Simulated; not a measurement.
# I2Na2O8, a composed functional: a self-consistent calculation at fixed positions

Program: an electronic-structure code (development build), plane waves with its own PAW datasets. The cell is disordered. It was generated, and needn't be a real material.

## Input

Lengths are in Å, energies in eV and positions fractional. Keys for the starting density, mixing and convergence are left out.

```yaml
crystal:
  lattice:
    - [6.113927, -0.439127, 0.984593]
    - [-0.141014, 5.392439, 1.705971]
    - [0.851014, -0.776143, 5.439207]
  atoms:
    - { symbol: I, position: [0.495729, 0.397796, 0.769381] }
    - { symbol: I, position: [0.257431, 0.034015, 0.59016] }
    - { symbol: Na, position: [0.15196, 0.690281, 0.112676] }
    - { symbol: Na, position: [0.742041, 0.96021, 0.933532] }
    - { symbol: O, position: [0.843665, 0.332845, 0.431072] }
    - { symbol: O, position: [0.438717, 0.743572, 0.362871] }
    - { symbol: O, position: [0.246908, 0.453694, 0.501116] }
    - { symbol: O, position: [0.032319, 0.259801, 0.033533] }
    - { symbol: O, position: [0.655892, 0.937536, 0.498624] }
    - { symbol: O, position: [0.5622, 0.509829, 0.150367] }
    - { symbol: O, position: [0.981635, 0.039185, 0.358077] }
    - { symbol: O, position: [0.722047, 0.641368, 0.360011] }
kpoints:
  mp_grid: { grid: [3, 3, 4], shift: [0.0, 0.0, 0.0] }
magnetization:
  spin_polarized: false
scf:
  occupations: { method: fermi_dirac, width: 0.0184 }
  lower_state_search: "off"
hamiltonian:
  pseudopotentials: { kind: paw }
  xc: { exchange: r2scan, correlation: pbesol }
basis:
  ecutwfc: 500
```

## Result

- Free energy: -22582.5007 eV per cell, -1881.8751 eV per atom (its zero depends on the PAW datasets)
- Energy extrapolated to zero smearing: -22582.4993 eV per cell
- Valence electrons: 100
- k-points at the start of the run: 19
- Spin: not polarised

Electrons near each atom are the smooth valence density's integral over a sphere (radii in Å: I 1.40, Na 1.40, O 0.95). The spheres may overlap, only waves up to 11 Å⁻¹ are summed, and the values aren't ionic charges.

| Atom | Electrons |
|---|---|
| I 1 | 14.81 |
| I 2 | 14.91 |
| Na 3 | 8.21 |
| Na 4 | 8.18 |
| O 5 | 5.27 |
| O 6 | 5.37 |
| O 7 | 5.36 |
| O 8 | 5.29 |
| O 9 | 5.31 |
| O 10 | 5.34 |
| O 11 | 5.28 |
| O 12 | 5.31 |

Long-wave Fourier components of the smooth valence density, as its integral over the cell times exp(-iG·r), in electrons:

| h k l | d, Å | Re | Im |
|---|---|---|---|
| 1 0 0 | 5.861 | -10.9 | -4.63 |
| 0 1 0 | 5.558 | 0.06 | -3.24 |
| 0 0 1 | 5.188 | -14.3 | -1.15 |
| 1 0 1 | 4.727 | 11.4 | -6.38 |
| 1 -1 0 | 4.252 | 14.8 | 3.75 |
| 0 1 1 | 4.191 | 7.00 | 7.23 |
| 1 1 0 | 3.845 | 11.4 | -3.86 |
| 1 1 1 | 3.761 | -3.70 | 14.6 |
| 0 1 -1 | 3.490 | -22.1 | -3.30 |
| 1 -1 1 | 3.460 | 9.73 | 13.2 |
| 1 0 -1 | 3.375 | -0.87 | 18.7 |
| 1 -1 -1 | 3.140 | -11.5 | -2.47 |
| 2 0 1 | 3.007 | 8.89 | -12.5 |
| 2 0 0 | 2.930 | -6.03 | -7.96 |

This state isn't known to be the ground state.
